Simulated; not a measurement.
# Tl3La, PBE: a self-consistent calculation at fixed positions

Program: an electronic-structure code (development build), plane waves with its own PAW datasets. The cell is a known structure type with other elements put in, then strained and with its atoms displaced. It was generated, and needn't be a real material.

## Input

Lengths are in Å, energies in eV and positions fractional. Keys for the starting density, mixing and convergence are left out.

```yaml
crystal:
  lattice:
    - [4.742239, -0.050934, 0.081407]
    - [-0.050934, 4.79979, 0.018644]
    - [0.081407, 0.018644, 4.706992]
  atoms:
    - { symbol: Tl, position: [0.970489, 0.48029, 0.491021] }
    - { symbol: Tl, position: [0.554489, 0.959181, 0.46893] }
    - { symbol: Tl, position: [0.463155, 0.52983, 0.99388] }
    - { symbol: La, position: [0.008353, 0.012046, 0.989662] }
kpoints:
  mp_grid: { grid: [4, 4, 4], shift: [0.5, 0.5, 0.0] }
magnetization:
  spin_polarized: false
scf:
  occupations: { method: fermi_dirac }
  lower_state_search: "off"
hamiltonian:
  pseudopotentials: { kind: paw }
  xc: pbe
basis:
  ecutwfc: 420
```

## Result

- Free energy: -40583.3956 eV per cell, -10145.8489 eV per atom (its zero depends on the PAW datasets)
- Energy extrapolated to zero smearing: -40583.3571 eV per cell
- Valence electrons: 50
- k-points at the start of the run: 32
- Spin: not polarised

Electrons near each atom are the smooth valence density's integral over a sphere (radii in Å: Tl 1.40, La 1.40). The spheres may overlap, only waves up to 11 Å⁻¹ are summed, and the values aren't ionic charges.

| Atom | Electrons |
|---|---|
| Tl 1 | 11.37 |
| Tl 2 | 11.39 |
| Tl 3 | 11.37 |
| La 4 | 8.28 |

Long-wave Fourier components of the smooth valence density, as its integral over the cell times exp(-iG·r), in electrons:

| h k l | d, Å | Re | Im |
|---|---|---|---|
| 0 1 0 | 4.799 | -2.89 | 2.58 |
| 1 0 0 | 4.739 | -2.17 | 2.48 |
| 0 0 1 | 4.705 | -2.64 | -1.63 |
| 1 -1 0 | 3.409 | -2.34 | 7.25 |
| 1 0 1 | 3.398 | -2.60 | -5.04 |
| 0 1 1 | 3.374 | -2.30 | -0.90 |
| 0 1 -1 | 3.345 | -2.90 | 1.14 |
| 1 1 0 | 3.336 | -2.70 | -1.91 |
| 1 0 -1 | 3.283 | -3.96 | -6.82 |
| 1 -1 1 | 2.786 | 21.2 | 1.35 |
| 1 1 1 | 2.761 | 21.7 | 3.23 |
| 1 -1 -1 | 2.736 | 19.5 | -2.21 |
| 1 1 -1 | 2.683 | 20.8 | -0.74 |
| 0 2 0 | 2.399 | 16.7 | 1.58 |

This state isn't known to be the ground state.
